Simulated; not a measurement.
# Rh2Ge2Nd, PBE: a self-consistent calculation at fixed positions

Program: an electronic-structure code (development build), plane waves with its own PAW datasets. The cell is a known structure type with other elements put in, then strained and with its atoms displaced. It was generated, and needn't be a real material.

## Input

Lengths are in Å, energies in eV and positions fractional. Keys for the starting density, mixing and convergence are left out.

```yaml
crystal:
  lattice:
    - [0.135935, 4.154972, -0.065018]
    - [4.015485, 0.135935, -0.098733]
    - [2.199095, 2.226706, -5.327678]
  atoms:
    - { symbol: Rh, position: [0.723695, 0.202316, 0.499263] }
    - { symbol: Rh, position: [0.219533, 0.778588, 0.455262] }
    - { symbol: Ge, position: [0.398283, 0.357017, 0.23358] }
    - { symbol: Ge, position: [0.642437, 0.641656, 0.709041] }
    - { symbol: Nd, position: [0.994205, 0.012201, 0.007351] }
kpoints:
  mp_grid: { grid: [5, 5, 4], shift: [0.0, 0.0, 0.0] }
magnetization:
  spin_polarized: false
scf:
  occupations: { method: fermi_dirac }
  lower_state_search: "off"
hamiltonian:
  pseudopotentials: { kind: paw }
  xc: pbe
basis:
  ecutwfc: 420
```

## Result

- Free energy: -28727.5462 eV per cell, -5745.5092 eV per atom (its zero depends on the PAW datasets)
- Energy extrapolated to zero smearing: -28727.2252 eV per cell
- Valence electrons: 76
- k-points at the start of the run: 51
- Spin: not polarised

Electrons near each atom are the smooth valence density's integral over a sphere (radii in Å: Rh 1.40, Ge 1.40, Nd 1.40). The spheres may overlap, only waves up to 11 Å⁻¹ are summed, and the values aren't ionic charges.

| Atom | Electrons |
|---|---|
| Rh 1 | 16.75 |
| Rh 2 | 16.72 |
| Ge 3 | 13.62 |
| Ge 4 | 13.83 |
| Nd 5 | 11.57 |

Long-wave Fourier components of the smooth valence density, as its integral over the cell times exp(-iG·r), in electrons:

| h k l | d, Å | Re | Im |
|---|---|---|---|
| 0 0 1 | 5.239 | -19.7 | -4.92 |
| 1 0 1 | 3.894 | -9.07 | -2.04 |
| 1 0 0 | 3.818 | -6.82 | 2.37 |
| 0 1 1 | 3.801 | -9.78 | -4.50 |
| 0 1 0 | 3.685 | 0.67 | -0.36 |
| 1 1 1 | 2.980 | 5.93 | -7.46 |
| 1 -1 0 | 2.791 | 4.70 | -4.08 |
| 1 0 2 | 2.710 | 25.2 | 5.65 |
| 0 1 2 | 2.696 | 17.4 | 3.57 |
| 1 1 2 | 2.654 | 20.9 | 8.61 |
| 1 0 -1 | 2.635 | 20.5 | -3.50 |
| 0 0 2 | 2.620 | 6.15 | -1.67 |
| 0 1 -1 | 2.574 | 12.6 | -2.14 |
| 1 1 0 | 2.531 | 20.7 | 4.22 |

This state isn't known to be the ground state.
